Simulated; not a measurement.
# Mg2Fe2Cl6, r2SCAN +U: a self-consistent calculation at fixed positions

Program: an electronic-structure code (development build), plane waves with its own PAW datasets. The cell is a known structure type with other elements put in, at an estimated volume. It was generated, and needn't be a real material.

## Input

Lengths are in Å, energies in eV and positions fractional. Keys for the starting density, mixing and convergence are left out.

```yaml
crystal:
  lattice:
    - [6.458457, 0.0, 0.0]
    - [-3.229228, 5.593192, 0.0]
    - [0.0, 0.0, 5.084405]
  atoms:
    - { symbol: Mg, position: [0.33333, 0.66667, 0.24064] }
    - { symbol: Mg, position: [0.66667, 0.33333, 0.74064] }
    - { symbol: Fe, position: [0.0, 0.0, 0.99046] }
    - { symbol: Fe, position: [0.0, 0.0, 0.49046] }
    - { symbol: Cl, position: [0.16846, 0.33692, 0.73768] }
    - { symbol: Cl, position: [0.66308, 0.83154, 0.74047] }
    - { symbol: Cl, position: [0.16846, 0.83154, 0.74047] }
    - { symbol: Cl, position: [0.83154, 0.66308, 0.24047] }
    - { symbol: Cl, position: [0.33692, 0.16846, 0.24047] }
    - { symbol: Cl, position: [0.83154, 0.16846, 0.24047] }
kpoints:
  mp_grid: { grid: [3, 3, 4], shift: [0.0, 0.0, 0.0] }
magnetization:
  spin_polarized: false
scf:
  occupations: { method: methfessel_paxton, width: 0.0942 }
  lower_state_search: "off"
hamiltonian:
  pseudopotentials: { kind: paw }
  xc: r2scan
  hubbard:
    projectors: all-electron-ortho-atomic
    sites: [{ species: Fe, l: d, u: 4.5, j: 0.56 }]
basis:
  ecutwfc: 500
```

## Result

- Free energy: -19327.5861 eV per cell, -1932.7586 eV per atom (its zero depends on the PAW datasets)
- Energy extrapolated to zero smearing: -19327.5873 eV per cell
- Valence electrons: 94
- k-points at the start of the run: 14
- Spin: not polarised

Electrons near each atom are the smooth valence density's integral over a sphere (radii in Å: Mg 1.40, Fe 1.40, Cl 1.28). The spheres may overlap, only waves up to 11 Å⁻¹ are summed, and the values aren't ionic charges.

| Atom | Electrons |
|---|---|
| Mg 1 | 8.54 |
| Mg 2 | 8.54 |
| Fe 3 | 16.22 |
| Fe 4 | 16.24 |
| Cl 5 | 6.38 |
| Cl 6 | 6.38 |
| Cl 7 | 6.38 |
| Cl 8 | 6.38 |
| Cl 9 | 6.38 |
| Cl 10 | 6.38 |

Eigenvalues of the Hubbard occupation matrices (for one spin):

- Fe 3 3d: 0.21 0.21 0.98 0.99 0.99
- Fe 4 3d: 0.21 0.21 0.98 0.99 0.99

Long-wave Fourier components of the smooth valence density, as its integral over the cell times exp(-iG·r), in electrons:

| h k l | d, Å | Re | Im |
|---|---|---|---|
| 0 1 0 | 5.593 | 25.3 | 0.00 |
| 1 -1 0 | 5.593 | 25.3 | 0.00 |
| 1 0 0 | 5.593 | 25.3 | 0.00 |
| 0 0 1 | 5.084 | -0.10 | -0.01 |
| 0 1 1 | 3.762 | 5.22 | 0.37 |
| 0 1 -1 | 3.762 | -5.14 | 0.36 |
| 1 0 1 | 3.762 | -5.23 | -0.23 |
| 1 0 -1 | 3.762 | 5.15 | -0.23 |
| 1 -1 1 | 3.762 | 5.15 | 0.23 |
| 1 -1 -1 | 3.762 | -5.23 | 0.23 |
| 1 -2 0 | 3.229 | 30.3 | 0.00 |
| 1 1 0 | 3.229 | 30.3 | 0.00 |
| 2 -1 0 | 3.229 | 30.3 | 0.00 |
| 0 2 0 | 2.797 | 5.74 | 0.00 |

This state isn't known to be the ground state.
